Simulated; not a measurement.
# Rh2Ga2, a composed functional: a self-consistent calculation at fixed positions

Program: an electronic-structure code (development build), plane waves with its own PAW datasets. The cell is a crystal's, with a point defect. It was generated, and needn't be a real material.

## Input

Lengths are in Å, energies in eV and positions fractional. Keys for the starting density, mixing and convergence are left out.

```yaml
crystal:
  lattice:
    - [5.825272, -0.097079, 0.008647]
    - [-0.048539, 2.876927, 0.013264]
    - [0.004323, 0.013264, 2.921411]
  atoms:
    - { symbol: Rh, position: [0.956489, 0.971547, 0.995477] }
    - { symbol: Ga, position: [0.561934, 0.996971, 0.009913] }
    - { symbol: Ga, position: [0.248101, 0.371147, 0.481144] }
    - { symbol: Rh, position: [0.74748, 0.343934, 0.489599] }
kpoints:
  mp_grid: { grid: [2, 4, 4], shift: [0, 0, 0] }
magnetization:
  spin_polarized: false
scf:
  occupations: { method: fermi_dirac, width: 0.098 }
hamiltonian:
  pseudopotentials: { kind: paw }
  xc:
    exchange: hjs_pbesol
    correlation: pbesol
    exx: { coeff: 0.156, omega: 0.273 }
basis:
  ecutwfc: 420
```

## Result

The hybrid ran on the mesh above. Its free energy and density were then corrected to a 3×6×6 mesh, by adding the change that a PBEsol run showed between the two meshes.

- Free energy: -20198.3747 eV per cell, -5049.5937 eV per atom (its zero depends on the PAW datasets)
- Valence electrons: 60
- k-points at the start of the run: 20
- Spin: not polarised

Electrons near each atom are the smooth valence density's integral over a sphere (radii in Å: Rh 1.40, Ga 1.40). The spheres may overlap, only waves up to 11 Å⁻¹ are summed, and the values aren't ionic charges.

| Atom | Electrons |
|---|---|
| Rh 1 | 17.27 |
| Ga 2 | 13.77 |
| Ga 3 | 12.32 |
| Rh 4 | 17.87 |

Long-wave Fourier components of the smooth valence density, as the integral over the cell of the density times exp(-iG·r), in electrons:

| h k l | d, Å | Re | Im |
|---|---|---|---|
| 1 0 0 | 5.823 | 3.54 | 11.8 |
| 0 0 1 | 2.921 | 0.05 | -2.02 |
| 2 0 0 | 2.911 | -4.12 | -1.48 |
| 0 1 0 | 2.876 | 7.26 | -13.2 |
| 1 0 1 | 2.615 | 1.22 | 5.33 |
| 1 -1 0 | 2.613 | -0.11 | 4.70 |
| 1 0 -1 | 2.608 | 1.69 | 3.84 |
| 1 1 0 | 2.545 | 2.30 | 7.68 |
| 2 -1 0 | 2.081 | 20.8 | -13.4 |
| 2 0 1 | 2.066 | 24.5 | 0.24 |
| 2 0 -1 | 2.059 | 25.4 | -2.06 |
| 0 1 1 | 2.059 | 21.6 | 12.8 |
| 0 1 -1 | 2.040 | 23.4 | 11.6 |
| 2 1 0 | 2.012 | 18.2 | 10.5 |

This state isn't known to be the ground state.
